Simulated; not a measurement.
# Rb2TeCl6, PBE: a self-consistent calculation at fixed positions

Program: an electronic-structure code (development build), plane waves with its own PAW datasets. The cell is strained, with displaced atoms. It was generated, and needn't be a real material.

## Input

Lengths are in Å, energies in eV and positions fractional. Keys for the starting density, mixing and convergence are left out.

```yaml
crystal:
  lattice:
    - [-0.010188, 5.110361, 5.056596]
    - [5.113911, -0.011858, 5.058267]
    - [5.122726, 5.120847, -0.020674]
  atoms:
    - { symbol: Rb, position: [0.252088, 0.250561, 0.254176] }
    - { symbol: Rb, position: [0.747354, 0.750375, 0.748317] }
    - { symbol: Te, position: [0.998426, 0.000722, 0.000479] }
    - { symbol: Cl, position: [0.756725, 0.23481, 0.246981] }
    - { symbol: Cl, position: [0.238366, 0.7532, 0.242065] }
    - { symbol: Cl, position: [0.245524, 0.758016, 0.75775] }
    - { symbol: Cl, position: [0.763446, 0.242195, 0.753957] }
    - { symbol: Cl, position: [0.239634, 0.241484, 0.756537] }
    - { symbol: Cl, position: [0.761044, 0.75298, 0.240783] }
kpoints:
  mp_grid: { grid: [3, 3, 3], shift: [0.5, 0.0, 0.0] }
magnetization:
  spin_polarized: false
scf:
  occupations: { method: fermi_dirac }
  lower_state_search: "off"
hamiltonian:
  pseudopotentials: { kind: paw }
  xc: pbe
basis:
  ecutwfc: 420
```

## Result

- Free energy: -20002.8108 eV per cell, -2222.5345 eV per atom (its zero depends on the PAW datasets)
- Energy extrapolated to zero smearing: -20002.8108 eV per cell
- Valence electrons: 76
- k-points at the start of the run: 14
- Spin: not polarised

Electrons near each atom are the smooth valence density's integral over a sphere (radii in Å: Rb 1.40, Te 1.40, Cl 1.28). The spheres may overlap, only waves up to 11 Å⁻¹ are summed, and the values aren't ionic charges.

| Atom | Electrons |
|---|---|
| Rb 1 | 7.43 |
| Rb 2 | 7.43 |
| Te 3 | 14.04 |
| Cl 4 | 6.23 |
| Cl 5 | 6.23 |
| Cl 6 | 6.23 |
| Cl 7 | 6.23 |
| Cl 8 | 6.24 |
| Cl 9 | 6.24 |

Long-wave Fourier components of the smooth valence density, as the integral over the cell of the density times exp(-iG·r), in electrons:

| h k l | d, Å | Re | Im |
|---|---|---|---|
| 0 0 1 | 5.909 | 14.5 | -0.03 |
| 0 1 0 | 5.895 | 15.0 | -0.01 |
| 1 0 0 | 5.893 | 15.3 | 0.11 |
| 1 1 1 | 5.877 | 16.2 | 0.08 |
| 0 1 1 | 5.123 | 10.8 | 0.55 |
| 1 0 1 | 5.122 | 10.8 | -0.08 |
| 1 1 0 | 5.068 | 10.7 | 0.18 |
| 1 -1 0 | 3.623 | 12.1 | 0.47 |
| 1 1 2 | 3.622 | 12.0 | -0.07 |
| 0 1 -1 | 3.610 | 11.9 | 0.26 |
| 1 0 -1 | 3.610 | 12.0 | 0.10 |
| 1 2 1 | 3.596 | 12.0 | -0.40 |
| 2 1 1 | 3.594 | 12.1 | -0.32 |
| 0 1 2 | 3.091 | 9.47 | -0.06 |

This state isn't known to be the ground state.
